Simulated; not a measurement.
# Zn4, r2SCAN: a self-consistent calculation at fixed positions

Program: an electronic-structure code (development build), plane waves with its own PAW datasets. The cell is a slab in vacuum. It was generated, and needn't be a real material.

## Input

Lengths are in Å, energies in eV and positions fractional. Keys for the starting density, mixing and convergence are left out.

```yaml
crystal:
  lattice:
    - [3.84066, 0.0, 0.0]
    - [0.07008, 3.777247, 0.0]
    - [0.0, 0.0, 19.02784356]
  atoms:
    - { symbol: Zn, position: [0.497103, 0.009362, 0.44671378] }
    - { symbol: Zn, position: [0.514101, 0.536179, 0.55328622] }
    - { symbol: Zn, position: [0.98866, 0.50345, 0.44754186] }
    - { symbol: Zn, position: [0.033152, 0.983015, 0.5520537] }
kpoints:
  mp_grid: { grid: [5, 5, 1], shift: [0.5, 0.5, 0.0] }
magnetization:
  spin_polarized: false
scf:
  occupations: { method: fermi_dirac }
  lower_state_search: "off"
hamiltonian:
  pseudopotentials: { kind: paw }
  xc: r2scan
efield:
  axis: 3
  dipole_correction: true
basis:
  ecutwfc: 500
```

## Result

- Free energy: -13300.6280 eV per cell, -3325.1570 eV per atom (its zero depends on the PAW datasets)
- Energy extrapolated to zero smearing: -13300.6053 eV per cell
- Valence electrons: 48
- k-points at the start of the run: 13
- Spin: not polarised

Electrons near each atom are the smooth valence density's integral over a sphere (radii in Å: Zn 1.40). The spheres may overlap, only waves up to 11 Å⁻¹ are summed, and the values aren't ionic charges.

| Atom | Electrons |
|---|---|
| Zn 1 | 11.17 |
| Zn 2 | 11.17 |
| Zn 3 | 11.18 |
| Zn 4 | 11.18 |

Long-wave Fourier components of the smooth valence density, as its integral over the cell times exp(-iG·r), in electrons:

| h k l | d, Å | Re | Im |
|---|---|---|---|
| 0 0 1 | 19.028 | -44.9 | -0.03 |
| 0 0 2 | 9.514 | 36.2 | 0.05 |
| 0 0 3 | 6.343 | -23.8 | -0.05 |
| 0 0 4 | 4.757 | 9.98 | 0.03 |
| 1 0 0 | 3.840 | -0.19 | -0.62 |
| 0 0 5 | 3.806 | 3.15 | 0.01 |
| 0 1 0 | 3.777 | 0.17 | 2.78 |
| 1 0 1 | 3.764 | 0.65 | 0.52 |
| 1 0 -1 | 3.764 | -0.38 | 0.66 |
| 0 1 1 | 3.705 | -1.30 | -2.66 |
| 0 1 -1 | 3.705 | 0.96 | -2.56 |
| 1 0 2 | 3.561 | -0.95 | -0.36 |
| 1 0 -2 | 3.561 | 0.95 | -0.61 |
| 0 1 2 | 3.511 | 2.25 | 2.19 |

This state isn't known to be the ground state.
